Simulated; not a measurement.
# CNKHgEr, a composed functional: a self-consistent calculation at fixed positions

Program: an electronic-structure code (development build), plane waves with its own PAW datasets. The cell is a stack of two films. It was generated, and needn't be a real material.

## Input

Lengths are in Å, energies in eV and positions fractional. Keys for the starting density, mixing and convergence are left out.

```yaml
crystal:
  lattice:
    - [3.792673, 0.003274, 0.001382]
    - [-0.106435, 3.803766, 0.003037]
    - [0.003084, 0.006819, 8.447358]
  atoms:
    - { symbol: C, position: [0.956987, 0.678461, 0.399773], spin: 0.0 }
    - { symbol: "N", position: [0.747485, 0.865711, 0.063159], spin: 0.0 }
    - { symbol: K, position: [0.268781, 0.225582, 0.203215], spin: 0.0 }
    - { symbol: Hg, position: [0.420708, 0.750809, 0.653118], spin: 0.0 }
    - { symbol: Er, position: [0.977728, 0.238982, 0.860749], spin: 3.0 }
kpoints:
  mp_grid: { grid: [5, 5, 2], shift: [0.0, 0.5, 0.5] }
magnetization:
  spin_polarized: true
scf:
  occupations: { method: cold, width: 0.0121 }
hamiltonian:
  pseudopotentials: { kind: paw }
  xc: { exchange: r2scan, correlation: pbesol }
basis:
  ecutwfc: 500
```

## Result

- Free energy: -28130.7737 eV per cell, -5626.1547 eV per atom (its zero depends on the PAW datasets)
- Energy extrapolated to zero smearing: -28130.7737 eV per cell
- Valence electrons: 60
- k-points at the start of the run: 25
- Spin: collinear
- Total spin moment of the cell: about 4.9 μB

Electrons near each atom are the smooth valence density's integral over a sphere (radii in Å: C 1.06, N 1.02, K 1.40, Hg 1.40, Er 1.40). The spheres may overlap, only waves up to 11 Å⁻¹ are summed, and the values aren't ionic charges. The spin moments are the program's own, from other spheres that don't overlap.

| Atom | Electrons | Spin moment, μB |
|---|---|---|
| C 1 | 3.11 | 1.79 |
| N 2 | 4.49 | -0.58 |
| K 3 | 7.92 | 0.02 |
| Hg 4 | 18.54 | 0.02 |
| Er 5 | 19.73 | 2.91 |

Long-wave Fourier components of the smooth valence density, as its integral over the cell times exp(-iG·r), in electrons:

| h k l | d, Å | Re | Im |
|---|---|---|---|
| 0 0 1 | 8.447 | 6.23 | 19.1 |
| 0 0 2 | 4.224 | -9.93 | -1.46 |
| 0 1 0 | 3.804 | 3.64 | -1.91 |
| 1 0 0 | 3.791 | 5.22 | -5.86 |
| 0 1 1 | 3.470 | 1.85 | -18.9 |
| 0 1 -1 | 3.466 | 6.63 | -18.5 |
| 1 0 1 | 3.460 | 14.9 | 7.63 |
| 1 0 -1 | 3.458 | 14.2 | 5.61 |
| 0 1 2 | 2.829 | 22.5 | 2.61 |
| 0 1 -2 | 2.824 | -21.4 | 6.36 |
| 1 0 2 | 2.822 | -5.68 | 33.8 |
| 1 0 -2 | 2.820 | 10.4 | -17.4 |
| 0 0 3 | 2.816 | -2.30 | 7.60 |
| 1 -1 0 | 2.722 | -0.15 | 22.4 |

This state isn't known to be the ground state. An open f shell has many self-consistent states, and a run often ends in a higher one.
